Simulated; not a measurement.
# I2NC5H3W3Al6, PBE: a self-consistent calculation at fixed positions

Program: an electronic-structure code (development build), plane waves with its own PAW datasets. The cell is a stack of two films. It was generated, and needn't be a real material.

## Input

Lengths are in Å, energies in eV and positions fractional. Keys for the starting density, mixing and convergence are left out.

```yaml
crystal:
  lattice:
    - [7.777749, 0.167057, 0.13577]
    - [-0.625015, -4.583849, -0.062455]
    - [0.162235, 0.108089, 8.848518]
  atoms:
    - { symbol: I, position: [0.7944, 0.442802, 0.413763] }
    - { symbol: I, position: [0.566872, 0.887592, 0.062443] }
    - { symbol: "N", position: [0.121171, 0.523289, 0.467377] }
    - { symbol: C, position: [0.010054, 0.383798, 0.369915] }
    - { symbol: C, position: [0.257596, 0.484861, 0.444251] }
    - { symbol: C, position: [0.032849, 0.181747, 0.252368] }
    - { symbol: C, position: [0.296555, 0.307363, 0.327449] }
    - { symbol: H, position: [0.942615, 0.062611, 0.180136] }
    - { symbol: H, position: [0.412528, 0.274714, 0.310953] }
    - { symbol: C, position: [0.179704, 0.151692, 0.23243] }
    - { symbol: H, position: [0.202237, 0.998211, 0.140028] }
    - { symbol: W, position: [0.09966, 0.895373, 0.862708] }
    - { symbol: W, position: [0.764346, 0.138991, 0.679137] }
    - { symbol: W, position: [0.430122, 0.390489, 0.868393] }
    - { symbol: Al, position: [0.099478, 0.888493, 0.616999] }
    - { symbol: Al, position: [0.76326, 0.141029, 0.936295] }
    - { symbol: Al, position: [0.425449, 0.39816, 0.612167] }
    - { symbol: Al, position: [0.099011, 0.399661, 0.740448] }
    - { symbol: Al, position: [0.763546, 0.639955, 0.80036] }
    - { symbol: Al, position: [0.430418, 0.879441, 0.737548] }
kpoints:
  mp_grid: { grid: [3, 4, 2], shift: [0.0, 0.0, 0.0] }
magnetization:
  spin_polarized: false
scf:
  occupations: { method: fermi_dirac }
  lower_state_search: "off"
hamiltonian:
  pseudopotentials: { kind: paw }
  xc: pbe
basis:
  ecutwfc: 420
```

## Result

- Free energy: -51068.1410 eV per cell, -2553.4070 eV per atom (its zero depends on the PAW datasets)
- Energy extrapolated to zero smearing: -51067.9746 eV per cell
- Valence electrons: 122
- k-points at the start of the run: 14
- Spin: not polarised

Electrons near each atom are the smooth valence density's integral over a sphere (radii in Å: I 1.40, N 1.02, C 1.06, H 0.66, W 1.40, Al 1.40). The spheres may overlap, only waves up to 11 Å⁻¹ are summed, and the values aren't ionic charges.

| Atom | Electrons |
|---|---|
| I 1 | 15.62 |
| I 2 | 15.38 |
| N 3 | 6.11 |
| C 4 | 5.13 |
| C 5 | 5.53 |
| C 6 | 5.25 |
| C 7 | 5.04 |
| H 8 | 0.92 |
| H 9 | 1.10 |
| C 10 | 5.25 |
| H 11 | 0.87 |
| W 12 | 12.55 |
| W 13 | 12.64 |
| W 14 | 12.53 |
| Al 15 | 2.72 |
| Al 16 | 3.08 |
| Al 17 | 2.61 |
| Al 18 | 2.49 |
| Al 19 | 2.49 |
| Al 20 | 2.49 |

Long-wave Fourier components of the smooth valence density, as its integral over the cell times exp(-iG·r), in electrons:

| h k l | d, Å | Re | Im |
|---|---|---|---|
| 0 0 1 | 8.843 | 0.19 | 10.4 |
| 1 0 0 | 7.681 | 1.36 | 5.11 |
| 1 0 1 | 5.893 | -21.7 | -11.8 |
| 1 0 -1 | 5.709 | -19.3 | -3.88 |
| 0 1 0 | 4.569 | -1.63 | -15.3 |
| 0 0 2 | 4.421 | -0.14 | 21.3 |
| 1 -1 0 | 4.226 | -3.56 | 5.36 |
| 0 1 -1 | 4.097 | 29.2 | 7.72 |
| 0 1 1 | 4.022 | 22.8 | 23.6 |
| 1 0 2 | 3.886 | 3.12 | 16.7 |
| 1 -1 1 | 3.872 | 19.7 | 5.08 |
| 2 0 0 | 3.840 | -3.77 | -7.50 |
| 1 0 -2 | 3.780 | -19.8 | -5.53 |
| 1 -1 -1 | 3.757 | 7.79 | 1.00 |

This state isn't known to be the ground state.
